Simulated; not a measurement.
# AuCrS2, r2SCAN: a self-consistent calculation at fixed positions

Program: an electronic-structure code (development build), plane waves with its own PAW datasets. The cell is strained, with displaced atoms. It was generated, and needn't be a real material.

## Input

Lengths are in Å, energies in eV and positions fractional. Keys for the starting density, mixing and convergence are left out.

```yaml
crystal:
  lattice:
    - [1.730391, 3.049837, -0.028462]
    - [-1.742158, 3.056631, 0.013477]
    - [-1.824398, 1.003363, 7.15037]
  atoms:
    - { symbol: Au, position: [0.902759, 0.300504, 0.489091] }
    - { symbol: Cr, position: [0.402025, 0.393403, 0.01258] }
    - { symbol: S, position: [0.932643, 0.057358, 0.838641] }
    - { symbol: S, position: [0.582726, 0.621526, 0.180107] }
kpoints:
  mp_grid: { grid: [6, 6, 3], shift: [0.5, 0.0, 0.0] }
magnetization:
  spin_polarized: true
scf:
  occupations: { method: fermi_dirac }
hamiltonian:
  pseudopotentials: { kind: paw }
  xc: r2scan
basis:
  ecutwfc: 500
```

## Result

- Free energy: -18357.9189 eV per cell, -4589.4797 eV per atom (its zero depends on the PAW datasets)
- Energy extrapolated to zero smearing: -18357.9012 eV per cell
- Valence electrons: 45
- k-points at the start of the run: 54
- Spin: collinear
- Total spin moment of the cell: about 2.9 μB

Electrons near each atom are the smooth valence density's integral over a sphere (radii in Å: Au 1.40, Cr 1.40, S 1.32). The spheres may overlap, only waves up to 11 Å⁻¹ are summed, and the values aren't ionic charges. The spin moments are the program's own, from other spheres that don't overlap.

| Atom | Electrons | Spin moment, μB |
|---|---|---|
| Au 1 | 17.80 | 0.01 |
| Cr 2 | 14.21 | 2.13 |
| S 3 | 5.60 | -0.01 |
| S 4 | 5.95 | -0.03 |

Long-wave Fourier components of the smooth valence density, as its integral over the cell times exp(-iG·r), in electrons:

| h k l | d, Å | Re | Im |
|---|---|---|---|
| 0 0 1 | 7.130 | 0.46 | -2.47 |
| 0 0 2 | 3.565 | 19.9 | 0.67 |
| 1 1 0 | 3.025 | 9.55 | -4.60 |
| 0 1 1 | 3.001 | -2.04 | 10.2 |
| 1 0 0 | 2.974 | 1.98 | 3.66 |
| 1 1 1 | 2.932 | -1.38 | 19.8 |
| 1 0 -1 | 2.918 | -16.8 | -14.6 |
| 0 1 0 | 2.895 | -10.2 | -15.5 |
| 1 1 -1 | 2.657 | 2.81 | 16.6 |
| 0 1 2 | 2.653 | -7.54 | -12.1 |
| 1 0 1 | 2.599 | -14.8 | -6.81 |
| 1 0 -2 | 2.491 | 2.99 | -4.85 |
| 1 1 2 | 2.479 | 5.17 | 0.72 |
| 0 1 -1 | 2.448 | -3.53 | 1.11 |

This state isn't known to be the ground state.
